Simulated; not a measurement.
# Ag2Se4Al2, r2SCAN: a self-consistent calculation at fixed positions

Program: an electronic-structure code (development build), plane waves with its own PAW datasets. The cell is a known structure type with other elements put in, at an estimated volume, with no exact symmetry. It was generated, and needn't be a real material.

## Input

Lengths are in Å, energies in eV and positions fractional. Keys for the starting density, mixing and convergence are left out.

```yaml
crystal:
  lattice:
    - [0.03189234, 6.0483166, 0.00493236]
    - [6.04380724, 0.03189234, 0.01796658]
    - [3.02163646, 3.03565331, -5.43304684]
  atoms:
    - { symbol: Ag, position: [0.040561, 0.997161, 0.967437] }
    - { symbol: Ag, position: [0.7613, 0.236603, 0.499823] }
    - { symbol: Se, position: [0.398121, 0.396241, 0.7168] }
    - { symbol: Se, position: [0.609113, 0.12632, 0.246087] }
    - { symbol: Se, position: [0.862937, 0.828054, 0.749585] }
    - { symbol: Se, position: [0.129442, 0.637315, 0.246775] }
    - { symbol: Al, position: [0.527086, 0.506038, 0.012952] }
    - { symbol: Al, position: [0.232131, 0.700856, 0.519877] }
kpoints:
  mp_grid: { grid: [4, 4, 4], shift: [0.0, 0.5, 0.0] }
magnetization:
  spin_polarized: false
scf:
  occupations: { method: fermi_dirac, width: 0.0478 }
  lower_state_search: "off"
hamiltonian:
  pseudopotentials: { kind: paw }
  xc: r2scan
basis:
  ecutwfc: 500
```

## Result

- Free energy: -38206.0400 eV per cell, -4775.7550 eV per atom (its zero depends on the PAW datasets)
- Energy extrapolated to zero smearing: -38206.0400 eV per cell
- Valence electrons: 108
- k-points at the start of the run: 32
- Spin: not polarised

Electrons near each atom are the smooth valence density's integral over a sphere (radii in Å: Ag 1.40, Se 1.40, Al 1.40). The spheres may overlap, only waves up to 11 Å⁻¹ are summed, and the values aren't ionic charges.

| Atom | Electrons |
|---|---|
| Ag 1 | 18.09 |
| Ag 2 | 18.14 |
| Se 3 | 15.21 |
| Se 4 | 15.13 |
| Se 5 | 15.29 |
| Se 6 | 15.22 |
| Al 7 | 2.13 |
| Al 8 | 2.11 |

Long-wave Fourier components of the smooth valence density, as the integral over the cell of the density times exp(-iG·r), in electrons:

| h k l | d, Å | Re | Im |
|---|---|---|---|
| 0 0 1 | 5.444 | -2.65 | 3.09 |
| 0 1 0 | 5.298 | 11.9 | -10.0 |
| 1 0 0 | 5.291 | 12.3 | 11.9 |
| 1 0 1 | 5.284 | 12.3 | -14.1 |
| 0 1 1 | 5.271 | 12.3 | 15.3 |
| 1 1 1 | 4.298 | 0.81 | -4.89 |
| 1 -1 0 | 4.253 | -0.59 | -6.72 |
| 1 1 0 | 3.382 | 27.3 | 42.7 |
| 1 1 2 | 3.365 | 35.1 | -43.3 |
| 1 -1 1 | 3.356 | 26.1 | 42.8 |
| 1 -1 -1 | 3.346 | 23.0 | -54.5 |
| 0 1 -1 | 3.120 | 16.2 | 15.5 |
| 1 0 -1 | 3.114 | 15.0 | -16.3 |
| 1 0 2 | 3.110 | 12.5 | 17.1 |

This state isn't known to be the ground state.
